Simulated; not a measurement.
# Nb, PBE: a self-consistent calculation at fixed positions

Program: an electronic-structure code (development build), plane waves with its own PAW datasets. The system is an isolated atom, molecule or cluster in a periodic box.

## Input

Lengths are in Å, energies in eV and positions fractional. Keys for the starting density, mixing and convergence are left out.

```yaml
crystal:
  lattice:
    - [10.281225, 0.0, 0.0]
    - [0.0, 10.584293, 0.0]
    - [0.0, 0.0, 10.069613]
  atoms:
    - { symbol: Nb, position: [0.5, 0.5, 0.5], spin: 5.0 }
kpoints:
  mp_grid: { grid: [1, 1, 1], shift: [0.0, 0.0, 0.0] }
magnetization:
  spin_polarized: true
scf:
  occupations: { method: fermi_dirac, width: 0.0605 }
hamiltonian:
  pseudopotentials: { kind: paw }
  xc: pbe
basis:
  ecutwfc: 420
```

## Result

- Free energy: -4545.3752 eV per cell, -4545.3752 eV per atom (its zero depends on the PAW datasets)
- Energy extrapolated to zero smearing: -4545.3249 eV per cell
- Valence electrons: 13
- k-points at the start of the run: 1 (the crystal's symmetry wasn't imposed)
- Spin: collinear
- Total spin moment of the cell: about 5.0 μB

Electrons near each atom are the smooth valence density's integral over a sphere (radii in Å: Nb 1.40). The spheres may overlap, only waves up to 11 Å⁻¹ are summed, and the values aren't ionic charges. The spin moments are the program's own, from other spheres that don't overlap.

| Atom | Electrons | Spin moment, μB |
|---|---|---|
| Nb 1 | 11.09 | 4.99 |

Long-wave Fourier components of the smooth valence density, as its integral over the cell times exp(-iG·r), in electrons:

| h k l | d, Å | Re | Im |
|---|---|---|---|
| 0 1 0 | 10.584 | -12.2 | 0.00 |
| 1 0 0 | 10.281 | -12.1 | 0.00 |
| 0 0 1 | 10.070 | -12.1 | 0.00 |
| 1 1 0 | 7.375 | 11.4 | 0.00 |
| 1 -1 0 | 7.375 | 11.4 | 0.00 |
| 0 1 1 | 7.295 | 11.4 | 0.00 |
| 0 1 -1 | 7.295 | 11.4 | 0.00 |
| 1 0 1 | 7.194 | 11.3 | 0.00 |
| 1 0 -1 | 7.194 | 11.3 | 0.00 |
| 1 1 1 | 5.950 | -10.7 | 0.00 |
| 1 1 -1 | 5.950 | -10.7 | 0.00 |
| 1 -1 1 | 5.950 | -10.7 | 0.00 |
| 1 -1 -1 | 5.950 | -10.7 | 0.00 |
| 0 2 0 | 5.292 | 10.2 | 0.00 |

This state isn't known to be the ground state.
